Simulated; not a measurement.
# SnNa2S4, r2SCAN: a self-consistent calculation at fixed positions

Program: an electronic-structure code (development build), plane waves with its own PAW datasets. The cell is a crystal's, with a point defect. It was generated, and needn't be a real material.

## Input

Lengths are in Å, energies in eV and positions fractional. Keys for the starting density, mixing and convergence are left out.

```yaml
crystal:
  lattice:
    - [4.595026, 4.749626, -0.055438]
    - [4.571152, -4.726104, 0.244312]
    - [4.494956, 0.160548, -4.653284]
  atoms:
    - { symbol: Sn, position: [0.269359, 0.74467, 0.98647] }
    - { symbol: Na, position: [0.807783, 0.202362, 0.992234] }
    - { symbol: Na, position: [0.515301, 0.501311, 0.493442] }
    - { symbol: S, position: [0.598741, 0.850119, 0.95704] }
    - { symbol: S, position: [0.125141, 0.388934, 0.040494] }
    - { symbol: S, position: [0.310886, 0.070347, 0.599923] }
    - { symbol: S, position: [0.896777, 0.669016, 0.423622] }
kpoints:
  mp_grid: { grid: [4, 3, 4], shift: [0.5, 0.5, 0.0] }
magnetization:
  spin_polarized: false
scf:
  occupations: { method: gaussian, width: 0.0421 }
  lower_state_search: "off"
hamiltonian:
  pseudopotentials: { kind: paw }
  xc: r2scan
basis:
  ecutwfc: 500
```

## Result

- Free energy: -12641.0212 eV per cell, -1805.8602 eV per atom (its zero depends on the PAW datasets)
- Energy extrapolated to zero smearing: -12641.0143 eV per cell
- Valence electrons: 56
- k-points at the start of the run: 24
- Spin: not polarised

Electrons near each atom are the smooth valence density's integral over a sphere (radii in Å: Sn 1.40, Na 1.40, S 1.32). The spheres may overlap, only waves up to 11 Å⁻¹ are summed, and the values aren't ionic charges.

| Atom | Electrons |
|---|---|
| Sn 1 | 12.66 |
| Na 2 | 8.19 |
| Na 3 | 8.35 |
| S 4 | 5.40 |
| S 5 | 5.26 |
| S 6 | 5.23 |
| S 7 | 5.17 |

Long-wave Fourier components of the smooth valence density, as its integral over the cell times exp(-iG·r), in electrons:

| h k l | d, Å | Re | Im |
|---|---|---|---|
| 0 1 0 | 5.584 | -4.78 | 6.88 |
| 1 0 1 | 5.458 | 9.81 | -8.53 |
| 1 0 0 | 5.379 | -4.88 | -5.26 |
| 0 1 1 | 5.220 | 8.21 | 7.94 |
| 0 0 1 | 4.738 | 11.6 | 1.60 |
| 1 -1 0 | 4.731 | -8.55 | 5.67 |
| 1 1 1 | 4.580 | 11.3 | 0.16 |
| 1 -1 1 | 3.458 | -22.1 | 16.6 |
| 1 1 0 | 3.360 | 11.3 | -3.55 |
| 2 0 1 | 3.302 | -18.6 | -4.67 |
| 0 2 1 | 3.279 | -21.3 | 5.78 |
| 1 -1 -1 | 3.247 | -21.5 | 18.3 |
| 1 1 2 | 3.230 | 12.8 | 0.06 |
| 0 1 -1 | 2.929 | 6.60 | -2.10 |

This state isn't known to be the ground state.
